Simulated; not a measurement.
# La2Pd2Ge2, revPBE: a self-consistent calculation at fixed positions

Program: an electronic-structure code (development build), plane waves with its own PAW datasets. The cell is a known structure type with other elements put in, then strained and with its atoms displaced. It was generated, and needn't be a real material.

## Input

Lengths are in Å, energies in eV and positions fractional. Keys for the starting density, mixing and convergence are left out.

```yaml
crystal:
  lattice:
    - [4.541765, 0.003052, 0.023247]
    - [-2.268239, 3.788213, -0.0312]
    - [0.042516, -0.041342, 8.000466]
  atoms:
    - { symbol: La, position: [0.037806, 0.997861, 0.007762] }
    - { symbol: La, position: [0.988133, 0.971795, 0.498904] }
    - { symbol: Pd, position: [0.359634, 0.659397, 0.241339] }
    - { symbol: Pd, position: [0.660938, 0.32936, 0.735425] }
    - { symbol: Ge, position: [0.348602, 0.619441, 0.792987] }
    - { symbol: Ge, position: [0.689532, 0.341862, 0.287882] }
kpoints:
  mp_grid: { grid: [5, 5, 3], shift: [0.5, 0.5, 0.5] }
magnetization:
  spin_polarized: false
scf:
  occupations: { method: fermi_dirac, width: 0.0333 }
  lower_state_search: "off"
hamiltonian:
  pseudopotentials: { kind: paw }
  xc: revpbe
basis:
  ecutwfc: 420
```

## Result

- Free energy: -35073.7594 eV per cell, -5845.6266 eV per atom (its zero depends on the PAW datasets)
- Energy extrapolated to zero smearing: -35073.7454 eV per cell
- Valence electrons: 86
- k-points at the start of the run: 38
- Spin: not polarised

Electrons near each atom are the smooth valence density's integral over a sphere (radii in Å: La 1.40, Pd 1.40, Ge 1.40). The spheres may overlap, only waves up to 11 Å⁻¹ are summed, and the values aren't ionic charges.

| Atom | Electrons |
|---|---|
| La 1 | 8.21 |
| La 2 | 8.23 |
| Pd 3 | 17.35 |
| Pd 4 | 17.33 |
| Ge 5 | 13.04 |
| Ge 6 | 13.04 |

Long-wave Fourier components of the smooth valence density, as its integral over the cell times exp(-iG·r), in electrons:

| h k l | d, Å | Re | Im |
|---|---|---|---|
| 0 0 1 | 8.000 | -0.23 | -0.67 |
| 0 0 2 | 4.000 | -35.2 | 6.36 |
| 1 0 0 | 3.898 | -15.3 | 1.39 |
| 1 -1 0 | 3.893 | -7.48 | 0.98 |
| 0 1 0 | 3.790 | -16.7 | -1.13 |
| 1 -1 1 | 3.521 | 6.49 | 7.80 |
| 1 0 1 | 3.509 | -3.95 | -8.77 |
| 1 0 -1 | 3.499 | 2.61 | -6.77 |
| 1 -1 -1 | 3.481 | -3.85 | 3.88 |
| 0 1 -1 | 3.438 | -7.18 | 6.10 |
| 0 1 1 | 3.411 | 6.26 | 3.50 |
| 1 -1 2 | 2.810 | 19.4 | -5.40 |
| 1 0 2 | 2.797 | 27.8 | -5.26 |
| 1 0 -2 | 2.787 | 26.5 | 0.34 |

This state isn't known to be the ground state.
